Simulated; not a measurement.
# Tb4Tl2, PBE: a self-consistent calculation at fixed positions

Program: an electronic-structure code (development build), plane waves with its own PAW datasets. The cell matches entry 1527905 of the Crystallography Open Database, at 1.048 times its volume per atom.

## Input

Lengths are in Å, energies in eV and positions fractional. Keys for the starting density, mixing and convergence are left out.

```yaml
crystal:
  lattice:
    - [5.4499609, 0.0, 0.0]
    - [-2.72498045, 4.71980836, 0.0]
    - [0.0, 0.0, 6.80000713]
  atoms:
    - { symbol: Tb, position: [0.0, 0.0, 0.0], spin: 6.0 }
    - { symbol: Tb, position: [0.0, 0.0, 0.5], spin: -6.0 }
    - { symbol: Tl, position: [0.3333, 0.6667, 0.25] }
    - { symbol: Tl, position: [0.6666, 0.3333, 0.75] }
    - { symbol: Tb, position: [0.3333, 0.6667, 0.75], spin: 6.0 }
    - { symbol: Tb, position: [0.6666, 0.3333, 0.25], spin: -6.0 }
kpoints:
  mp_grid: { grid: [4, 4, 3], shift: [0.0, 0.0, 0.0] }
magnetization:
  spin_polarized: true
scf:
  occupations: { method: fermi_dirac }
hamiltonian:
  pseudopotentials: { kind: paw }
  xc: pbe
basis:
  ecutwfc: 420
```

## Result

- Free energy: -62665.2307 eV per cell, -10444.2051 eV per atom (its zero depends on the PAW datasets)
- Energy extrapolated to zero smearing: -62664.8077 eV per cell
- Valence electrons: 102
- k-points at the start of the run: 26
- Spin: collinear
- Total spin moment of the cell: about 0.0 μB

Electrons near each atom are the smooth valence density's integral over a sphere (radii in Å: Tb 1.40, Tl 1.40). The spheres may overlap, only waves up to 11 Å⁻¹ are summed, and the values aren't ionic charges. The spin moments are the program's own, from other spheres that don't overlap.

| Atom | Electrons | Spin moment, μB |
|---|---|---|
| Tb 1 | 16.74 | 5.88 |
| Tb 2 | 16.74 | -5.88 |
| Tl 3 | 11.42 | 0.00 |
| Tl 4 | 11.42 | 0.00 |
| Tb 5 | 16.75 | 5.82 |
| Tb 6 | 16.75 | -5.82 |

Long-wave Fourier components of the smooth valence density, as its integral over the cell times exp(-iG·r), in electrons:

| h k l | d, Å | Re | Im |
|---|---|---|---|
| 0 1 0 | 4.720 | 5.09 | 0.00 |
| 1 0 0 | 4.720 | 5.07 | -0.01 |
| 1 -1 0 | 4.720 | 5.07 | -0.01 |
| 0 1 1 | 3.877 | -8.39 | 0.01 |
| 0 1 -1 | 3.877 | 8.39 | 0.01 |
| 1 0 1 | 3.877 | 8.39 | 0.00 |
| 1 0 -1 | 3.877 | -8.39 | -0.01 |
| 1 -1 1 | 3.877 | -8.39 | 0.00 |
| 1 -1 -1 | 3.877 | 8.39 | 0.01 |
| 0 0 2 | 3.400 | -15.8 | 0.00 |
| 0 1 2 | 2.759 | 38.4 | 0.00 |
| 0 1 -2 | 2.759 | 38.4 | 0.00 |
| 1 0 2 | 2.759 | 38.4 | 0.00 |
| 1 0 -2 | 2.759 | 38.5 | 0.01 |

This state isn't known to be the ground state. An open f shell has many self-consistent states, and a run often ends in a higher one.
